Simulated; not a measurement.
# In3Au3Tb3, a composed functional: a self-consistent calculation at fixed positions

Program: an electronic-structure code (development build), plane waves with its own PAW datasets. The cell is a known structure type with other elements put in, at an estimated volume. It was generated, and needn't be a real material.

## Input

Lengths are in Å, energies in eV and positions fractional. Keys for the starting density, mixing and convergence are left out.

```yaml
crystal:
  lattice:
    - [7.807362, 0.0, 0.0]
    - [-3.903681, 6.761375, 0.0]
    - [0.0, 0.0, 3.913855]
  atoms:
    - { symbol: In, position: [0.245, 0.0, 0.0] }
    - { symbol: In, position: [0.755, 0.755, 0.0] }
    - { symbol: In, position: [0.0, 0.245, 0.0] }
    - { symbol: Au, position: [0.0, 0.0, 0.5] }
    - { symbol: Tb, position: [0.585, 0.0, 0.5] }
    - { symbol: Tb, position: [0.415, 0.415, 0.5] }
    - { symbol: Tb, position: [0.0, 0.585, 0.5] }
    - { symbol: Au, position: [0.3333, 0.6667, 0.0] }
    - { symbol: Au, position: [0.6667, 0.3333, 0.0] }
kpoints:
  mp_grid: { grid: [3, 3, 5], shift: [0.0, 0.0, 0.0] }
magnetization:
  spin_polarized: false
scf:
  occupations: { method: fermi_dirac, width: 0.0204 }
  lower_state_search: "off"
hamiltonian:
  pseudopotentials: { kind: paw }
  xc: { exchange: { b88: 0.54, rpw86: 0.46 }, correlation: vwn5 }
basis:
  ecutwfc: 420
```

## Result

- Free energy: -87153.4998 eV per cell, -9683.7222 eV per atom (its zero depends on the PAW datasets)
- Energy extrapolated to zero smearing: -87153.4648 eV per cell
- Valence electrons: 153
- k-points at the start of the run: 12
- Spin: not polarised

Electrons near each atom are the smooth valence density's integral over a sphere (radii in Å: In 1.40, Au 1.40, Tb 1.40). The spheres may overlap, only waves up to 11 Å⁻¹ are summed, and the values aren't ionic charges.

| Atom | Electrons |
|---|---|
| In 1 | 11.63 |
| In 2 | 11.63 |
| In 3 | 11.63 |
| Au 4 | 18.11 |
| Tb 5 | 16.90 |
| Tb 6 | 16.90 |
| Tb 7 | 16.90 |
| Au 8 | 17.99 |
| Au 9 | 17.99 |

Long-wave Fourier components of the smooth valence density, as its integral over the cell times exp(-iG·r), in electrons:

| h k l | d, Å | Re | Im |
|---|---|---|---|
| 0 1 0 | 6.761 | 0.02 | 0.00 |
| 1 0 0 | 6.761 | 0.02 | 0.00 |
| 0 0 1 | 3.914 | 0.48 | 0.00 |
| 1 1 0 | 3.904 | 16.8 | 8.28 |
| 1 -2 0 | 3.904 | 16.8 | 8.28 |
| 2 -1 0 | 3.904 | 16.8 | -8.28 |
| 0 1 1 | 3.387 | -7.88 | 0.00 |
| 0 1 -1 | 3.387 | -7.88 | 0.00 |
| 1 0 1 | 3.387 | -7.88 | 0.00 |
| 1 0 -1 | 3.387 | -7.88 | 0.00 |
| 1 -1 1 | 3.387 | -7.90 | 0.00 |
| 1 -1 -1 | 3.387 | -7.90 | 0.00 |
| 0 2 0 | 3.381 | 16.5 | 0.00 |
| 2 0 0 | 3.381 | 16.5 | 0.00 |

A later search on this cell and these settings reached a state 85 meV per atom lower, so the state above isn't the ground state.
